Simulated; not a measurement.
# Y2Si2O7, PBE: a self-consistent calculation at fixed positions

Program: an electronic-structure code (development build), plane waves with its own PAW datasets. The cell is a slab in vacuum. It was generated, and needn't be a real material.

## Input

Lengths are in Å, energies in eV and positions fractional. Keys for the starting density, mixing and convergence are left out.

```yaml
crystal:
  lattice:
    - [5.852987, 0.0, 0.0]
    - [0.491005, 4.646016, 0.0]
    - [0.0, 0.0, 14.92684]
  atoms:
    - { symbol: "Y", position: [0.461011, 0.162096, 0.278786] }
    - { symbol: "Y", position: [0.264722, 0.037772, 0.079853] }
    - { symbol: Si, position: [0.016712, 0.743019, 0.26182] }
    - { symbol: Si, position: [0.714144, 0.488367, 0.109471] }
    - { symbol: O, position: [0.872414, 0.605451, 0.179162] }
    - { symbol: O, position: [0.11291, 0.482421, 0.307292] }
    - { symbol: O, position: [0.586458, 0.709127, 0.04264] }
    - { symbol: O, position: [0.835075, 0.984999, 0.31031] }
    - { symbol: O, position: [0.498368, 0.301077, 0.143934] }
    - { symbol: O, position: [0.881982, 0.219892, 0.03901] }
    - { symbol: O, position: [0.210148, 0.905355, 0.210693] }
kpoints:
  mp_grid: { grid: [3, 4, 1], shift: [0.0, 0.0, 0.0] }
magnetization:
  spin_polarized: false
scf:
  occupations: { method: methfessel_paxton, width: 0.0879 }
  lower_state_search: "off"
hamiltonian:
  pseudopotentials: { kind: paw }
  xc: pbe
basis:
  ecutwfc: 420
```

## Result

- Free energy: -12951.9933 eV per cell, -1177.4539 eV per atom (its zero depends on the PAW datasets)
- Energy extrapolated to zero smearing: -12951.9933 eV per cell
- Valence electrons: 72
- k-points at the start of the run: 7
- Spin: not polarised

Electrons near each atom are the smooth valence density's integral over a sphere (radii in Å: Y 1.40, Si 1.40, O 0.95). The spheres may overlap, only waves up to 11 Å⁻¹ are summed, and the values aren't ionic charges.

| Atom | Electrons |
|---|---|
| Y 1 | 8.87 |
| Y 2 | 8.94 |
| Si 3 | 8.03 |
| Si 4 | 7.06 |
| O 5 | 6.02 |
| O 6 | 5.91 |
| O 7 | 5.80 |
| O 8 | 5.76 |
| O 9 | 5.86 |
| O 10 | 5.60 |
| O 11 | 5.91 |

Long-wave Fourier components of the smooth valence density, as its integral over the cell times exp(-iG·r), in electrons:

| h k l | d, Å | Re | Im |
|---|---|---|---|
| 0 0 1 | 14.927 | 25.0 | -51.4 |
| 0 0 2 | 7.463 | -14.7 | -17.9 |
| 1 0 0 | 5.821 | -0.31 | -1.24 |
| 1 0 1 | 5.423 | -8.22 | 0.70 |
| 1 0 -1 | 5.423 | -1.18 | 2.80 |
| 0 0 3 | 4.976 | 7.75 | -0.59 |
| 0 1 0 | 4.646 | 7.19 | -5.20 |
| 1 0 2 | 4.590 | -4.61 | 11.7 |
| 1 0 -2 | 4.590 | -2.62 | -0.17 |
| 0 1 1 | 4.436 | -1.38 | -6.69 |
| 0 1 -1 | 4.436 | 5.05 | 3.17 |
| 0 1 2 | 3.944 | -1.52 | -0.32 |
| 0 1 -2 | 3.944 | -0.64 | -0.81 |
| 1 1 0 | 3.833 | -5.43 | -1.23 |

This state isn't known to be the ground state.
